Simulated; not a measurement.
# Cl2Gd2O2, a composed functional: a self-consistent calculation at fixed positions

Program: an electronic-structure code (development build), plane waves with its own PAW datasets. The cell is a known structure type with other elements put in, at an estimated volume. It was generated, and needn't be a real material.

## Input

Lengths are in Å, energies in eV and positions fractional. Keys for the starting density, mixing and convergence are left out.

```yaml
crystal:
  lattice:
    - [4.006727, 0.0, 0.0]
    - [0.0, 4.006727, 0.0]
    - [0.0, 0.0, 6.719842]
  atoms:
    - { symbol: Cl, position: [0.25, 0.25, 0.6299] }
    - { symbol: Cl, position: [0.75, 0.75, 0.3701] }
    - { symbol: Gd, position: [0.25, 0.25, 0.17482], spin: 7.0 }
    - { symbol: Gd, position: [0.75, 0.75, 0.82518], spin: -7.0 }
    - { symbol: O, position: [0.25, 0.75, 0.0] }
    - { symbol: O, position: [0.75, 0.25, 0.0] }
kpoints:
  mp_grid: { grid: [3, 3, 2], shift: [0, 0, 0] }
magnetization:
  spin_polarized: true
scf:
  occupations: { method: gaussian, width: 0.0337 }
hamiltonian:
  pseudopotentials: { kind: paw }
  xc:
    exchange: pbe
    correlation: pbe
    exx: { coeff: 0.188, omega: 0.205 }
basis:
  ecutwfc: 420
```

## Result

The hybrid ran on the mesh above. Its free energy and density were then corrected to a 5×5×3 mesh, by adding the change that a PBE run showed between the two meshes.

- Free energy: -21976.6571 eV per cell, -3662.7762 eV per atom (its zero depends on the PAW datasets)
- Valence electrons: 62
- k-points at the start of the run: 6
- Spin: collinear
- Total spin moment of the cell: about 0.0 μB

Electrons near each atom are the smooth valence density's integral over a sphere (radii in Å: Cl 1.28, Gd 1.40, O 0.95). The spheres may overlap, only waves up to 11 Å⁻¹ are summed, and the values aren't ionic charges. The spin moments are the program's own, from other spheres that don't overlap.

| Atom | Electrons | Spin moment, μB |
|---|---|---|
| Cl 1 | 6.27 | 0.00 |
| Cl 2 | 6.27 | 0.00 |
| Gd 3 | 15.64 | 6.87 |
| Gd 4 | 15.64 | -6.87 |
| O 5 | 5.75 | 0.00 |
| O 6 | 5.75 | 0.00 |

Long-wave Fourier components of the smooth valence density, as its integral over the cell times exp(-iG·r), in electrons:

| h k l | d, Å | Re | Im |
|---|---|---|---|
| 0 0 1 | 6.720 | 17.4 | 0.00 |
| 0 1 1 | 3.441 | -14.4 | 0.00 |
| 0 1 -1 | 3.441 | 14.4 | 0.00 |
| 1 0 1 | 3.441 | -14.4 | 0.00 |
| 1 0 -1 | 3.441 | 14.4 | 0.00 |
| 0 0 2 | 3.360 | -3.90 | 0.00 |
| 1 1 0 | 2.833 | -17.4 | 0.00 |
| 1 -1 0 | 2.833 | 17.4 | 0.00 |
| 1 1 1 | 2.611 | 3.86 | 0.00 |
| 1 1 -1 | 2.611 | 3.86 | 0.00 |
| 1 -1 1 | 2.611 | -3.86 | 0.00 |
| 1 -1 -1 | 2.611 | -3.86 | 0.00 |
| 0 1 2 | 2.575 | -20.1 | 0.00 |
| 0 1 -2 | 2.575 | 20.1 | 0.00 |

This state isn't known to be the ground state.
